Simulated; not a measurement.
# MnNi, LDA: a self-consistent calculation at fixed positions

Program: an electronic-structure code (development build), plane waves with its own PAW datasets. The cell is a known structure type with other elements put in, at an estimated volume. It was generated, and needn't be a real material.

## Input

Lengths are in Å, energies in eV and positions fractional. Keys for the starting density, mixing and convergence are left out.

```yaml
crystal:
  lattice:
    - [2.65165807, 0.0, 0.0]
    - [-1.32582904, 2.29640325, 0.0]
    - [0.0, 0.0, 4.29568608]
  atoms:
    - { symbol: Mn, position: [0.333333333, 0.666666667, 0.25], spin: 2.85, spin_axis: [0.0, 0.0, 1.0] }
    - { symbol: Ni, position: [0.666666667, 0.333333333, 0.75], spin: 1.27, spin_axis: [0.43616, 0.0, 0.89987] }
kpoints:
  mp_grid: { grid: [8, 8, 4], shift: [0.0, 0.0, 0.0] }
magnetization:
  noncollinear: true
  spin_orbit: false
scf:
  occupations: { method: methfessel_paxton, width: 0.2063 }
hamiltonian:
  pseudopotentials: { kind: paw }
  xc: lda
basis:
  ecutwfc: 420
```

## Result

The moments were held by a constraint that the input above leaves out: spin_locking {"lock_directions": true}.

- Free energy: -9613.6270 eV per cell, -4806.8135 eV per atom (its zero depends on the PAW datasets)
- Energy extrapolated to zero smearing: -9613.6284 eV per cell
- Valence electrons: 33
- k-points at the start of the run: 30
- Spin: spinor wavefunctions
- Total spin moment of the cell: about (0.3, 0.0, 4.0) μB

Electrons near each atom are the smooth valence density's integral over a sphere (radii in Å: Mn 1.40, Ni 1.38). The spheres may overlap, only waves up to 11 Å⁻¹ are summed, and the values aren't ionic charges. The spin moments are the program's own, under a smooth weight round each atom that overlaps its neighbours', so an atom can show some of a neighbour's spin and they needn't add up to the total.

| Atom | Electrons | Spin moment (x, y, z), μB |
|---|---|---|
| Mn 1 | 14.51 | 0.00, 0.00, 3.05 |
| Ni 2 | 17.64 | 0.30, 0.00, 0.68 |

Long-wave Fourier components of the smooth valence density, as the integral over the cell of the density times exp(-iG·r), in electrons:

| h k l | d, Å | Re | Im |
|---|---|---|---|
| 0 0 1 | 4.296 | 0.00 | 3.21 |
| 0 1 0 | 2.296 | -10.1 | -2.69 |
| 1 0 0 | 2.296 | -10.1 | 2.69 |
| 1 -1 0 | 2.296 | -10.1 | -2.69 |
| 0 0 2 | 2.148 | -19.0 | 0.00 |
| 0 1 1 | 2.025 | 15.7 | -1.47 |
| 0 1 -1 | 2.025 | -15.7 | 1.47 |
| 1 0 1 | 2.025 | -15.7 | -1.47 |
| 1 0 -1 | 2.025 | 15.7 | 1.47 |
| 1 -1 1 | 2.025 | 15.7 | -1.47 |
| 1 -1 -1 | 2.025 | -15.7 | 1.47 |
| 0 1 2 | 1.569 | 6.94 | 2.29 |
| 0 1 -2 | 1.569 | 6.94 | 2.29 |
| 1 0 2 | 1.569 | 6.94 | -2.29 |
